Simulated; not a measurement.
# Sn2, PBE: a self-consistent calculation at fixed positions

Program: an electronic-structure code (development build), plane waves with its own PAW datasets. The system is an isolated atom, molecule or cluster in a periodic box.

## Input

Lengths are in Å, energies in eV and positions fractional. Keys for the starting density, mixing and convergence are left out.

```yaml
crystal:
  lattice:
    - [8.698815, 0.0, 0.0]
    - [0.0, 8.568926, 0.0]
    - [0.0, 0.0, 7.194835]
  atoms:
    - { symbol: Sn, position: [0.280679, 0.534479, 0.686508] }
    - { symbol: Sn, position: [0.042884, 0.235775, 0.86323] }
kpoints:
  mp_grid: { grid: [1, 1, 1], shift: [0.0, 0.0, 0.0] }
magnetization:
  spin_polarized: false
scf:
  occupations: { method: fermi_dirac }
  lower_state_search: "off"
hamiltonian:
  pseudopotentials: { kind: paw }
  xc: pbe
basis:
  ecutwfc: 420
```

## Result

- Free energy: -12043.4965 eV per cell, -6021.7482 eV per atom (its zero depends on the PAW datasets)
- Energy extrapolated to zero smearing: -12043.3499 eV per cell
- Valence electrons: 28
- k-points at the start of the run: 1
- Spin: not polarised

Electrons near each atom are the smooth valence density's integral over a sphere (radii in Å: Sn 1.40). The spheres may overlap, only waves up to 11 Å⁻¹ are summed, and the values aren't ionic charges.

| Atom | Electrons |
|---|---|
| Sn 1 | 11.95 |
| Sn 2 | 11.95 |

Long-wave Fourier components of the smooth valence density, as its integral over the cell times exp(-iG·r), in electrons:

| h k l | d, Å | Re | Im |
|---|---|---|---|
| 1 0 0 | 8.699 | 9.95 | -16.1 |
| 0 1 0 | 8.569 | -11.4 | -10.0 |
| 0 0 1 | 7.195 | 3.30 | 20.9 |
| 1 1 0 | 6.105 | 2.45 | -0.74 |
| 1 -1 0 | 6.105 | 3.91 | 23.1 |
| 1 0 1 | 5.544 | 21.0 | 8.82 |
| 1 0 -1 | 5.544 | -4.70 | -4.04 |
| 0 1 1 | 5.510 | 11.5 | -18.1 |
| 0 1 -1 | 5.510 | -1.43 | 1.18 |
| 1 1 1 | 4.655 | -4.02 | -8.30 |
| 1 1 -1 | 4.655 | -1.80 | -12.9 |
| 1 -1 1 | 4.655 | -15.0 | 5.05 |
| 1 -1 -1 | 4.655 | 20.3 | -0.23 |
| 2 0 0 | 4.349 | -0.71 | -1.43 |

This state isn't known to be the ground state.
